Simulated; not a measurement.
# N4C4Cs4Se4Co, r2SCAN: a self-consistent calculation at fixed positions

Program: an electronic-structure code (development build), plane waves with its own PAW datasets. The cell is a crystal's, with a point defect. It was generated, and needn't be a real material.

## Input

Lengths are in Å, energies in eV and positions fractional. Keys for the starting density, mixing and convergence are left out.

```yaml
crystal:
  lattice:
    - [4.669508, 0.048133, -0.0325]
    - [0.066813, 6.549553, 0.029264]
    - [-0.106933, 0.069363, 15.539615]
  atoms:
    - { symbol: "N", position: [0.27835, 0.7039, 0.057713] }
    - { symbol: "N", position: [0.252049, 0.786912, 0.566405] }
    - { symbol: "N", position: [0.696954, 0.282995, 0.94512] }
    - { symbol: "N", position: [0.736737, 0.209042, 0.443327] }
    - { symbol: C, position: [0.218768, 0.890133, 0.115424] }
    - { symbol: C, position: [0.250449, 0.597852, 0.617772] }
    - { symbol: C, position: [0.769865, 0.139011, 0.89154] }
    - { symbol: C, position: [0.725801, 0.37889, 0.384963] }
    - { symbol: Cs, position: [0.282728, 0.945565, 0.393269] }
    - { symbol: Cs, position: [0.217589, 0.586372, 0.90067] }
    - { symbol: Cs, position: [0.727425, 0.064701, 0.603014] }
    - { symbol: Cs, position: [0.720271, 0.450033, 0.108471] }
    - { symbol: Se, position: [0.231163, 0.119419, 0.191841] }
    - { symbol: Se, position: [0.21717, 0.363452, 0.683174] }
    - { symbol: Se, position: [0.786704, 0.892342, 0.817213] }
    - { symbol: Se, position: [0.742582, 0.605206, 0.320239] }
    - { symbol: Co, position: [0.167966, 0.469433, 0.465514] }
kpoints:
  mp_grid: { grid: [4, 3, 2], shift: [0.0, 0.0, 0.5] }
magnetization:
  spin_polarized: false
scf:
  occupations: { method: gaussian, width: 0.113 }
  lower_state_search: "off"
hamiltonian:
  pseudopotentials: { kind: paw }
  xc: r2scan
total_charge: 2
basis:
  ecutwfc: 500
```

## Result

- Free energy: -52331.2895 eV per cell, -3078.3111 eV per atom (its zero depends on the PAW datasets)
- Energy extrapolated to zero smearing: -52331.2135 eV per cell
- Valence electrons: 151
- k-points at the start of the run: 12
- Spin: not polarised

Electrons near each atom are the smooth valence density's integral over a sphere (radii in Å: N 1.02, C 1.06, Cs 1.40, Se 1.40, Co 1.39). The spheres may overlap, only waves up to 11 Å⁻¹ are summed, and the values aren't ionic charges.

| Atom | Electrons |
|---|---|
| N 1 | 4.60 |
| N 2 | 4.70 |
| N 3 | 4.95 |
| N 4 | 4.78 |
| C 5 | 3.51 |
| C 6 | 3.76 |
| C 7 | 4.01 |
| C 8 | 3.94 |
| Cs 9 | 6.70 |
| Cs 10 | 6.72 |
| Cs 11 | 6.71 |
| Cs 12 | 6.69 |
| Se 13 | 14.98 |
| Se 14 | 15.06 |
| Se 15 | 14.89 |
| Se 16 | 15.17 |
| Co 17 | 15.72 |

Long-wave Fourier components of the smooth valence density, as its integral over the cell times exp(-iG·r), in electrons:

| h k l | d, Å | Re | Im |
|---|---|---|---|
| 0 0 1 | 15.538 | -16.9 | -4.18 |
| 0 0 2 | 7.769 | -2.33 | 7.46 |
| 0 1 0 | 6.548 | -14.3 | -5.74 |
| 0 1 1 | 6.054 | 15.4 | 10.4 |
| 0 1 -1 | 6.015 | 16.5 | -0.24 |
| 0 0 3 | 5.179 | -9.50 | -6.81 |
| 0 1 2 | 5.030 | -29.6 | -5.68 |
| 0 1 -2 | 4.985 | -0.32 | 5.34 |
| 1 0 0 | 4.668 | 10.1 | -12.7 |
| 1 0 -1 | 4.488 | -2.55 | 7.86 |
| 1 0 1 | 4.454 | -7.61 | 16.3 |
| 0 1 3 | 4.080 | -24.3 | 10.8 |
| 0 1 -3 | 4.044 | -23.5 | -9.03 |
| 1 0 -2 | 4.027 | 34.8 | -11.3 |

This state isn't known to be the ground state.
